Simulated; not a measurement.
# F6HgBiCs2, a composed functional: a self-consistent calculation at fixed positions

Program: an electronic-structure code (development build), plane waves with its own PAW datasets. The cell is a known structure type with other elements put in, at an estimated volume, with no exact symmetry. It was generated, and needn't be a real material.

## Input

Lengths are in Å, energies in eV and positions fractional. Keys for the starting density, mixing and convergence are left out.

```yaml
crystal:
  lattice:
    - [-0.11752894, 4.66261162, 4.78839314]
    - [4.85485452, -0.07741485, 4.74827905]
    - [4.87495715, 4.64260016, -0.09751748]
  atoms:
    - { symbol: F, position: [0.769308, 0.24435, 0.249465] }
    - { symbol: F, position: [0.232786, 0.760091, 0.253406] }
    - { symbol: F, position: [0.235961, 0.755946, 0.766882] }
    - { symbol: F, position: [0.759639, 0.238103, 0.762695] }
    - { symbol: F, position: [0.252136, 0.235186, 0.753585] }
    - { symbol: F, position: [0.755636, 0.763212, 0.235895] }
    - { symbol: Hg, position: [0.495976, 0.499281, 0.487533] }
    - { symbol: Bi, position: [0.988552, 0.993331, 0.009106] }
    - { symbol: Cs, position: [0.254793, 0.238736, 0.25122] }
    - { symbol: Cs, position: [0.755954, 0.751863, 0.753729] }
kpoints:
  mp_grid: { grid: [3, 3, 3], shift: [0.0, 0.0, 0.0] }
magnetization:
  spin_polarized: false
scf:
  occupations: { method: fermi_dirac }
  lower_state_search: "off"
hamiltonian:
  pseudopotentials: { kind: paw }
  xc: { exchange: { rpw86: 0.13, slater: 0.87 }, correlation: pbesol }
basis:
  ecutwfc: 420
```

## Result

- Free energy: -41295.3938 eV per cell, -4129.5394 eV per atom (its zero depends on the PAW datasets)
- Energy extrapolated to zero smearing: -41295.3459 eV per cell
- Valence electrons: 95
- k-points at the start of the run: 14
- Spin: not polarised

Electrons near each atom are the smooth valence density's integral over a sphere (radii in Å: F 0.96, Hg 1.40, Bi 1.40, Cs 1.40). The spheres may overlap, only waves up to 11 Å⁻¹ are summed, and the values aren't ionic charges.

| Atom | Electrons |
|---|---|
| F 1 | 6.59 |
| F 2 | 6.62 |
| F 3 | 6.59 |
| F 4 | 6.61 |
| F 5 | 6.59 |
| F 6 | 6.61 |
| Hg 7 | 18.39 |
| Bi 8 | 12.58 |
| Cs 9 | 6.64 |
| Cs 10 | 6.64 |

Long-wave Fourier components of the smooth valence density, as its integral over the cell times exp(-iG·r), in electrons:

| h k l | d, Å | Re | Im |
|---|---|---|---|
| 1 0 0 | 5.617 | -2.67 | 0.37 |
| 0 0 1 | 5.587 | -3.37 | -2.00 |
| 0 1 0 | 5.560 | -2.28 | 0.41 |
| 1 1 1 | 5.440 | -4.94 | -1.18 |
| 0 1 1 | 4.921 | 29.2 | 1.61 |
| 1 1 0 | 4.815 | 29.1 | 2.17 |
| 1 0 1 | 4.690 | 29.0 | 1.94 |
| 1 0 -1 | 3.492 | 18.9 | 1.41 |
| 1 -1 0 | 3.431 | 18.7 | -0.30 |
| 1 2 1 | 3.394 | 18.2 | 2.85 |
| 0 1 -1 | 3.381 | 18.3 | 0.44 |
| 1 1 2 | 3.361 | 17.9 | 5.00 |
| 2 1 1 | 3.339 | 17.6 | 1.60 |
| 1 -1 -1 | 2.986 | -5.41 | 1.42 |

This state isn't known to be the ground state.
